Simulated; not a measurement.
# Pd2Br4, PBEsol: a self-consistent calculation at fixed positions

Program: an electronic-structure code (development build), plane waves with its own PAW datasets. The cell is a known structure type with other elements put in, at an estimated volume. It was generated, and needn't be a real material.

## Input

Lengths are in Å, energies in eV and positions fractional. Keys for the starting density, mixing and convergence are left out.

```yaml
crystal:
  lattice:
    - [3.931345, 0.0, 0.0]
    - [0.0, 3.446376, 0.0]
    - [0.0, 0.0, 11.350339]
  atoms:
    - { symbol: Pd, position: [0.0, 0.5, 0.0] }
    - { symbol: Pd, position: [0.5, 0.0, 0.5] }
    - { symbol: Br, position: [0.173, 0.0, 0.132] }
    - { symbol: Br, position: [0.327, 0.5, 0.632] }
    - { symbol: Br, position: [0.673, 0.5, 0.368] }
    - { symbol: Br, position: [0.827, 0.0, 0.868] }
kpoints:
  mp_grid: { grid: [5, 5, 2], shift: [0.0, 0.0, 0.5] }
magnetization:
  spin_polarized: false
scf:
  occupations: { method: fermi_dirac }
  lower_state_search: "off"
hamiltonian:
  pseudopotentials: { kind: paw }
  xc: pbesol
basis:
  ecutwfc: 420
```

## Result

- Free energy: -24760.7585 eV per cell, -4126.7931 eV per atom (its zero depends on the PAW datasets)
- Energy extrapolated to zero smearing: -24760.7538 eV per cell
- Valence electrons: 64
- k-points at the start of the run: 9
- Spin: not polarised

Electrons near each atom are the smooth valence density's integral over a sphere (radii in Å: Pd 1.40, Br 1.40). The spheres may overlap, only waves up to 11 Å⁻¹ are summed, and the values aren't ionic charges.

| Atom | Electrons |
|---|---|
| Pd 1 | 17.51 |
| Pd 2 | 17.51 |
| Br 3 | 6.18 |
| Br 4 | 6.18 |
| Br 5 | 6.18 |
| Br 6 | 6.18 |

Long-wave Fourier components of the smooth valence density, as the integral over the cell of the density times exp(-iG·r), in electrons:

| h k l | d, Å | Re | Im |
|---|---|---|---|
| 0 0 2 | 5.675 | 29.6 | 0.00 |
| 1 0 1 | 3.715 | 31.4 | 0.00 |
| 1 0 -1 | 3.715 | 31.4 | 0.00 |
| 0 1 1 | 3.298 | -15.9 | 0.00 |
| 0 1 -1 | 3.298 | -15.9 | 0.00 |
| 1 0 2 | 3.232 | -11.0 | 0.00 |
| 1 0 -2 | 3.232 | 11.0 | 0.00 |
| 0 0 4 | 2.838 | 12.2 | 0.00 |
| 1 0 3 | 2.726 | 17.9 | 0.00 |
| 1 0 -3 | 2.726 | 17.9 | 0.00 |
| 1 1 0 | 2.592 | -16.6 | 0.00 |
| 1 -1 0 | 2.592 | -16.6 | 0.00 |
| 0 1 3 | 2.548 | -26.5 | 0.00 |
| 0 1 -3 | 2.548 | -26.5 | 0.00 |

This state isn't known to be the ground state.
